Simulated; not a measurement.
# La4Ga4Sn4, PBE: a self-consistent calculation at fixed positions

Program: an electronic-structure code (development build), plane waves with its own PAW datasets. The cell is disordered. It was generated, and needn't be a real material.

## Input

Lengths are in Å, energies in eV and positions fractional. Keys for the starting density, mixing and convergence are left out.

```yaml
crystal:
  lattice:
    - [7.443939, 0.611949, -0.616825]
    - [0.888715, 5.612847, -0.23864]
    - [-0.315986, -0.902698, 8.709178]
  atoms:
    - { symbol: La, position: [0.151932, 0.596028, 0.160355] }
    - { symbol: La, position: [0.9709, 0.197739, 0.34588] }
    - { symbol: La, position: [0.715351, 0.624629, 0.631346] }
    - { symbol: La, position: [0.217704, 0.858917, 0.652565] }
    - { symbol: Ga, position: [0.792644, 0.421887, 0.956282] }
    - { symbol: Ga, position: [0.2486, 0.404193, 0.823684] }
    - { symbol: Ga, position: [0.479024, 0.226235, 0.613045] }
    - { symbol: Ga, position: [0.722304, 0.791035, 0.171667] }
    - { symbol: Sn, position: [0.440528, 0.899617, 0.357553] }
    - { symbol: Sn, position: [0.553343, 0.272453, 0.206726] }
    - { symbol: Sn, position: [0.534952, 0.032971, 0.902409] }
    - { symbol: Sn, position: [0.92459, 0.934559, 0.908216] }
kpoints:
  mp_grid: { grid: [3, 4, 2], shift: [0.0, 0.0, 0.5] }
magnetization:
  spin_polarized: false
scf:
  occupations: { method: fermi_dirac }
  lower_state_search: "off"
hamiltonian:
  pseudopotentials: { kind: paw }
  xc: pbe
basis:
  ecutwfc: 420
```

## Result

- Free energy: -64230.0895 eV per cell, -5352.5075 eV per atom (its zero depends on the PAW datasets)
- Energy extrapolated to zero smearing: -64229.9231 eV per cell
- Valence electrons: 152
- k-points at the start of the run: 12
- Spin: not polarised

Electrons near each atom are the smooth valence density's integral over a sphere (radii in Å: La 1.40, Ga 1.40, Sn 1.40). The spheres may overlap, only waves up to 11 Å⁻¹ are summed, and the values aren't ionic charges.

| Atom | Electrons |
|---|---|
| La 1 | 8.27 |
| La 2 | 8.23 |
| La 3 | 8.22 |
| La 4 | 8.24 |
| Ga 5 | 11.91 |
| Ga 6 | 11.94 |
| Ga 7 | 11.97 |
| Ga 8 | 12.01 |
| Sn 9 | 12.35 |
| Sn 10 | 12.34 |
| Sn 11 | 12.36 |
| Sn 12 | 12.32 |

Long-wave Fourier components of the smooth valence density, as its integral over the cell times exp(-iG·r), in electrons:

| h k l | d, Å | Re | Im |
|---|---|---|---|
| 0 0 1 | 8.625 | 18.4 | 2.40 |
| 1 0 0 | 7.245 | -21.5 | 12.1 |
| 1 0 -1 | 5.824 | 1.69 | 14.1 |
| 0 1 0 | 5.480 | 10.4 | -5.83 |
| 1 0 1 | 5.307 | 22.8 | 20.4 |
| 1 1 0 | 4.937 | -16.0 | 15.2 |
| 0 1 -1 | 4.908 | -12.4 | 2.73 |
| 1 1 -1 | 4.651 | 4.86 | 18.0 |
| 0 1 1 | 4.387 | 1.74 | -3.23 |
| 0 0 2 | 4.313 | -13.0 | 6.73 |
| 1 1 1 | 3.994 | -11.7 | 15.6 |
| 1 -1 0 | 3.963 | -7.05 | -11.4 |
| 1 0 -2 | 3.869 | 3.92 | 2.02 |
| 1 -1 1 | 3.654 | 9.99 | 13.0 |

This state isn't known to be the ground state.
